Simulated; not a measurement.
# BiS2, PBE: a self-consistent calculation at fixed positions

Program: an electronic-structure code (development build), plane waves with its own PAW datasets. The system is an isolated atom, molecule or cluster in a periodic box.

## Input

Lengths are in Å, energies in eV and positions fractional. Keys for the starting density, mixing and convergence are left out.

```yaml
crystal:
  lattice:
    - [10.661756, 0.0, 0.0]
    - [0.0, 8.212274, 0.0]
    - [0.0, 0.0, 11.647398]
  atoms:
    - { symbol: Bi, position: [0.49514618, 0.492223818, 0.503807804] }
    - { symbol: S, position: [0.620861988, 0.507776182, 0.347054055] }
    - { symbol: S, position: [0.379138012, 0.497506215, 0.652945945] }
kpoints:
  mp_grid: { grid: [1, 1, 1], shift: [0.0, 0.0, 0.0] }
magnetization:
  spin_polarized: false
scf:
  occupations: { method: fermi_dirac }
  lower_state_search: "off"
hamiltonian:
  pseudopotentials: { kind: paw }
  xc: pbe
basis:
  ecutwfc: 420
```

## Result

- Free energy: -14196.9207 eV per cell, -4732.3069 eV per atom (its zero depends on the PAW datasets)
- Energy extrapolated to zero smearing: -14196.8445 eV per cell
- Valence electrons: 27
- k-points at the start of the run: 1
- Spin: not polarised

Electrons near each atom are the smooth valence density's integral over a sphere (radii in Å: Bi 1.40, S 1.32). The spheres may overlap, only waves up to 11 Å⁻¹ are summed, and the values aren't ionic charges.

| Atom | Electrons |
|---|---|
| Bi 1 | 13.11 |
| S 2 | 5.21 |
| S 3 | 5.39 |

Long-wave Fourier components of the smooth valence density, as its integral over the cell times exp(-iG·r), in electrons:

| h k l | d, Å | Re | Im |
|---|---|---|---|
| 0 0 1 | 11.647 | -20.6 | 0.29 |
| 1 0 0 | 10.662 | -22.1 | -0.39 |
| 0 1 0 | 8.212 | -24.2 | -0.47 |
| 1 0 1 | 7.864 | 23.8 | 0.09 |
| 1 0 -1 | 7.864 | 11.4 | 0.66 |
| 0 1 1 | 6.712 | 18.9 | 0.26 |
| 0 1 -1 | 6.712 | 18.3 | 0.83 |
| 1 1 0 | 6.506 | 19.7 | 0.88 |
| 1 -1 0 | 6.506 | 20.2 | -0.13 |
| 0 0 2 | 5.824 | 8.68 | -0.54 |
| 1 1 1 | 5.680 | -21.5 | -0.52 |
| 1 1 -1 | 5.680 | -10.2 | -1.28 |
| 1 -1 1 | 5.680 | -21.4 | 0.36 |
| 1 -1 -1 | 5.680 | -10.9 | 0.02 |

This state isn't known to be the ground state.
